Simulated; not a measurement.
# EuPt4Si8, r2SCAN +U: a self-consistent calculation at fixed positions

Program: an electronic-structure code (development build), plane waves with its own PAW datasets. The cell is a known structure type with other elements put in, at an estimated volume. It was generated, and needn't be a real material.

## Input

Lengths are in Å, energies in eV and positions fractional. Keys for the starting density, mixing and convergence are left out.

```yaml
crystal:
  lattice:
    - [0.0, 0.0, 5.073446]
    - [4.32128, -4.32128, 2.536723]
    - [4.32128, 4.32128, -2.536723]
  atoms:
    - { symbol: Eu, position: [0.0, 0.0, 0.0] }
    - { symbol: Pt, position: [0.5, 0.0, 0.5] }
    - { symbol: Pt, position: [0.5, 0.5, 0.0] }
    - { symbol: Pt, position: [0.0, 0.0, 0.5] }
    - { symbol: Pt, position: [0.0, 0.5, 0.0] }
    - { symbol: Si, position: [0.0, 0.34717, 0.34717] }
    - { symbol: Si, position: [0.34717, 0.65283, 0.34717] }
    - { symbol: Si, position: [0.0, 0.65283, 0.65283] }
    - { symbol: Si, position: [0.65283, 0.34717, 0.65283] }
    - { symbol: Si, position: [0.5, 0.78803, 0.78803] }
    - { symbol: Si, position: [0.28803, 0.21197, 0.78803] }
    - { symbol: Si, position: [0.5, 0.21197, 0.21197] }
    - { symbol: Si, position: [0.71197, 0.78803, 0.21197] }
kpoints:
  mp_grid: { grid: [4, 3, 3], shift: [0.5, 0.0, 0.0] }
magnetization:
  spin_polarized: false
scf:
  occupations: { method: cold, width: 0.2997 }
hamiltonian:
  pseudopotentials: { kind: paw }
  xc: r2scan
  hubbard:
    projectors: all-electron-ortho-atomic
    sites: [{ species: Eu, l: f, u_eff: 5.65 }]
basis:
  ecutwfc: 500
```

## Result

- Free energy: -64031.2297 eV per cell, -4925.4792 eV per atom (its zero depends on the PAW datasets)
- Energy extrapolated to zero smearing: -64031.2293 eV per cell
- Valence electrons: 121
- k-points at the start of the run: 18 (the crystal's symmetry wasn't imposed)
- Spin: not polarised

Electrons near each atom are the smooth valence density's integral over a sphere (radii in Å: Eu 1.40, Pt 1.40, Si 1.40). The spheres may overlap, only waves up to 11 Å⁻¹ are summed, and the values aren't ionic charges.

| Atom | Electrons |
|---|---|
| Eu 1 | 14.80 |
| Pt 2 | 17.54 |
| Pt 3 | 17.54 |
| Pt 4 | 17.54 |
| Pt 5 | 17.54 |
| Si 6 | 3.43 |
| Si 7 | 3.43 |
| Si 8 | 3.43 |
| Si 9 | 3.43 |
| Si 10 | 3.72 |
| Si 11 | 3.73 |
| Si 12 | 3.72 |
| Si 13 | 3.73 |

Eigenvalues of the Hubbard occupation matrices (for one spin):

- Eu 1 4f: 0.01 0.01 0.02 0.04 1.00 1.00 1.00

Long-wave Fourier components of the smooth valence density, as its integral over the cell times exp(-iG·r), in electrons:

| h k l | d, Å | Re | Im |
|---|---|---|---|
| 0 0 1 | 6.111 | 10.5 | 0.00 |
| 0 1 0 | 6.111 | 10.5 | 0.00 |
| 1 0 0 | 4.375 | 8.90 | 0.00 |
| 1 0 -1 | 4.375 | 8.91 | 0.00 |
| 1 1 0 | 4.375 | 8.91 | 0.00 |
| 1 1 -1 | 4.375 | 8.92 | 0.00 |
| 0 1 1 | 4.321 | -40.0 | 0.00 |
| 0 1 -1 | 4.321 | -40.0 | 0.00 |
| 1 0 1 | 3.075 | 9.03 | 0.00 |
| 1 0 -2 | 3.075 | 9.04 | 0.00 |
| 1 1 1 | 3.075 | 9.02 | 0.00 |
| 1 1 -2 | 3.075 | 9.02 | 0.00 |
| 1 2 0 | 3.075 | 9.04 | 0.00 |
| 1 2 -1 | 3.075 | 9.02 | 0.00 |

This state isn't known to be the ground state.
